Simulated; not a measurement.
# Zr2Cl6, a composed functional: a self-consistent calculation at fixed positions

Program: an electronic-structure code (development build), plane waves with its own PAW datasets. The cell is a known structure type with other elements put in, at an estimated volume. It was generated, and needn't be a real material.

## Input

Lengths are in Å, energies in eV and positions fractional. Keys for the starting density, mixing and convergence are left out.

```yaml
crystal:
  lattice:
    - [3.618192, 6.266891, 0.0]
    - [-3.618192, 6.266891, 0.0]
    - [0.0, 0.0, 4.106731]
  atoms:
    - { symbol: Zr, position: [0.3333, 0.3334, 0.25] }
    - { symbol: Zr, position: [0.6666, 0.6667, 0.75] }
    - { symbol: Cl, position: [0.3882, 0.9136, 0.25] }
    - { symbol: Cl, position: [0.0864, 0.3018, 0.75] }
    - { symbol: Cl, position: [0.6982, 0.3882, 0.25] }
    - { symbol: Cl, position: [0.6118, 0.0864, 0.75] }
    - { symbol: Cl, position: [0.9136, 0.6982, 0.25] }
    - { symbol: Cl, position: [0.3018, 0.6118, 0.75] }
kpoints:
  mp_grid: { grid: [2, 2, 3], shift: [0, 0, 0] }
magnetization:
  spin_polarized: false
scf:
  occupations: { method: fermi_dirac, width: 0.0973 }
hamiltonian:
  pseudopotentials: { kind: paw }
  xc: { preset: r2scan0, exx: 0.32 }
basis:
  ecutwfc: 500
```

## Result

The hybrid ran on the mesh above. Its free energy and density were then corrected to a 3×3×5 mesh, by adding the change that an r2SCAN run showed between the two meshes.

- Free energy: -14900.9361 eV per cell, -1862.6170 eV per atom (its zero depends on the PAW datasets)
- Valence electrons: 66
- k-points at the start of the run: 8
- Spin: not polarised

Electrons near each atom are the smooth valence density's integral over a sphere (radii in Å: Zr 1.40, Cl 1.28). The spheres may overlap, only waves up to 11 Å⁻¹ are summed, and the values aren't ionic charges.

| Atom | Electrons |
|---|---|
| Zr 1 | 9.55 |
| Zr 2 | 9.56 |
| Cl 3 | 6.25 |
| Cl 4 | 6.26 |
| Cl 5 | 6.26 |
| Cl 6 | 6.25 |
| Cl 7 | 6.26 |
| Cl 8 | 6.26 |

Long-wave Fourier components of the smooth valence density, as the integral over the cell of the density times exp(-iG·r), in electrons:

| h k l | d, Å | Re | Im |
|---|---|---|---|
| 0 1 0 | 6.267 | -12.3 | 0.02 |
| 1 0 0 | 6.267 | -12.3 | -0.01 |
| 1 1 0 | 6.267 | -12.3 | -0.01 |
| 1 -1 0 | 3.618 | 3.98 | 0.01 |
| 1 2 0 | 3.618 | 3.93 | -0.02 |
| 2 1 0 | 3.618 | 3.96 | 0.01 |
| 0 1 1 | 3.435 | -4.58 | 0.00 |
| 0 1 -1 | 3.435 | 4.58 | 0.00 |
| 1 0 1 | 3.435 | -4.59 | 0.00 |
| 1 0 -1 | 3.435 | 4.59 | 0.00 |
| 1 1 1 | 3.435 | 4.57 | 0.01 |
| 1 1 -1 | 3.435 | -4.57 | -0.01 |
| 0 2 0 | 3.133 | -7.09 | -0.03 |
| 2 0 0 | 3.133 | -7.10 | -0.01 |

This state isn't known to be the ground state.
